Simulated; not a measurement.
# RbAlF5, PBE: a self-consistent calculation at fixed positions

Program: an electronic-structure code (development build), plane waves with its own PAW datasets. The cell is a known structure type with other elements put in, at an estimated volume. It was generated, and needn't be a real material.

## Input

Lengths are in Å, energies in eV and positions fractional. Keys for the starting density, mixing and convergence are left out.

```yaml
crystal:
  lattice:
    - [0.0, 0.0, 3.956341]
    - [4.057957, -3.418667, 1.97817]
    - [4.057957, 3.418667, -1.97817]
  atoms:
    - { symbol: Rb, position: [0.0, 0.0, 0.0] }
    - { symbol: Al, position: [0.0, 0.5, 0.5] }
    - { symbol: F, position: [0.0, 0.74, 0.74] }
    - { symbol: F, position: [0.0, 0.26, 0.26] }
    - { symbol: F, position: [0.5, 0.5, 0.5] }
    - { symbol: F, position: [0.71, 0.79, 0.21] }
    - { symbol: F, position: [0.29, 0.21, 0.79] }
kpoints:
  mp_grid: { grid: [5, 4, 4], shift: [0.0, 0.0, 0.0] }
magnetization:
  spin_polarized: false
scf:
  occupations: { method: fermi_dirac }
  lower_state_search: "off"
hamiltonian:
  pseudopotentials: { kind: paw }
  xc: pbe
basis:
  ecutwfc: 420
```

## Result

- Free energy: -7849.2272 eV per cell, -1121.3182 eV per atom (its zero depends on the PAW datasets)
- Energy extrapolated to zero smearing: -7849.1305 eV per cell
- Valence electrons: 47
- k-points at the start of the run: 27
- Spin: not polarised

Electrons near each atom are the smooth valence density's integral over a sphere (radii in Å: Rb 1.40, Al 1.40, F 0.96). The spheres may overlap, only waves up to 11 Å⁻¹ are summed, and the values aren't ionic charges.

| Atom | Electrons |
|---|---|
| Rb 1 | 7.72 |
| Al 2 | 2.67 |
| F 3 | 6.67 |
| F 4 | 6.67 |
| F 5 | 6.71 |
| F 6 | 6.66 |
| F 7 | 6.66 |

Long-wave Fourier components of the smooth valence density, as its integral over the cell times exp(-iG·r), in electrons:

| h k l | d, Å | Re | Im |
|---|---|---|---|
| 0 0 1 | 5.229 | 1.19 | 0.00 |
| 0 1 0 | 5.229 | 1.19 | 0.00 |
| 0 1 1 | 4.058 | 12.8 | 0.00 |
| 1 0 -1 | 3.556 | -2.25 | 0.00 |
| 1 1 0 | 3.556 | -2.25 | 0.00 |
| 1 0 0 | 3.424 | 8.29 | 0.00 |
| 1 1 -1 | 3.424 | 8.29 | 0.00 |
| 0 1 -1 | 3.419 | 12.6 | 0.00 |
| 1 0 -2 | 2.617 | -14.0 | 0.00 |
| 1 1 1 | 2.617 | -14.0 | 0.00 |
| 1 2 0 | 2.617 | -14.0 | 0.00 |
| 1 -1 -1 | 2.617 | -14.0 | 0.00 |
| 0 0 2 | 2.615 | -10.3 | 0.00 |
| 0 2 0 | 2.615 | -10.3 | 0.00 |

This state isn't known to be the ground state.
